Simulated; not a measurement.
# Cr2O2Br2, a composed functional: a self-consistent calculation at fixed positions

Program: an electronic-structure code (development build), plane waves with its own PAW datasets. The cell is strained, with displaced atoms. It was generated, and needn't be a real material.

## Input

Lengths are in Å, energies in eV and positions fractional. Keys for the starting density, mixing and convergence are left out.

```yaml
crystal:
  lattice:
    - [3.667025, -0.026333, 0.027722]
    - [-0.022031, 3.319257, -0.010868]
    - [0.059993, -0.028112, 8.032031]
  atoms:
    - { symbol: Cr, position: [0.228418, 0.171766, 0.082466], spin: 3.0 }
    - { symbol: Cr, position: [0.740619, 0.688424, 0.874272], spin: 3.0 }
    - { symbol: O, position: [0.243208, 0.735139, 0.949944], spin: 0.0 }
    - { symbol: O, position: [0.747188, 0.223667, 0.021798], spin: 0.0 }
    - { symbol: Br, position: [0.260058, 0.719699, 0.322246], spin: 0.0 }
    - { symbol: Br, position: [0.798203, 0.357697, 0.666491], spin: 0.0 }
kpoints:
  mp_grid: { grid: [3, 3, 1], shift: [0, 0, 0] }
magnetization:
  spin_polarized: true
scf:
  occupations: { method: methfessel_paxton, width: 0.0129 }
hamiltonian:
  pseudopotentials: { kind: paw }
  xc:
    exchange: pbe
    correlation: pbe
    exx: { coeff: 0.162, omega: 0.282 }
total_charge: 1
basis:
  ecutwfc: 420
```

## Result

The hybrid ran on the mesh above. Its free energy and density were then corrected to a 5×5×3 mesh, by adding the change that a PBE run showed between the two meshes.

- Free energy: -13467.0583 eV per cell, -2244.5097 eV per atom (its zero depends on the PAW datasets)
- Valence electrons: 53
- k-points at the start of the run: 5
- Spin: collinear
- Total spin moment of the cell: about 5.0 μB

Electrons near each atom are the smooth valence density's integral over a sphere (radii in Å: Cr 1.40, O 0.95, Br 1.40). The spheres may overlap, only waves up to 11 Å⁻¹ are summed, and the values aren't ionic charges. The spin moments are the program's own, from other spheres that don't overlap.

| Atom | Electrons | Spin moment, μB |
|---|---|---|
| Cr 1 | 14.12 | 2.16 |
| Cr 2 | 14.22 | 2.14 |
| O 3 | 5.82 | -0.03 |
| O 4 | 5.78 | -0.07 |
| Br 5 | 5.96 | -0.21 |
| Br 6 | 6.32 | -0.07 |

Long-wave Fourier components of the smooth valence density, as its integral over the cell times exp(-iG·r), in electrons:

| h k l | d, Å | Re | Im |
|---|---|---|---|
| 0 0 1 | 8.031 | 25.8 | 3.51 |
| 0 0 2 | 4.016 | 9.59 | 2.86 |
| 1 0 0 | 3.667 | 1.80 | -0.07 |
| 1 0 1 | 3.354 | -15.1 | -1.43 |
| 0 1 0 | 3.319 | -1.50 | 1.18 |
| 1 0 -1 | 3.317 | 15.9 | -1.54 |
| 0 1 -1 | 3.075 | 10.5 | 4.79 |
| 0 1 1 | 3.060 | -4.85 | -7.44 |
| 1 0 2 | 2.728 | -8.48 | -5.62 |
| 1 0 -2 | 2.688 | 9.28 | -1.51 |
| 0 0 3 | 2.677 | 4.56 | -0.45 |
| 0 1 -2 | 2.567 | 23.5 | 1.34 |
| 0 1 2 | 2.550 | -16.7 | -10.8 |
| 1 -1 0 | 2.478 | 4.08 | -5.01 |

This state isn't known to be the ground state.
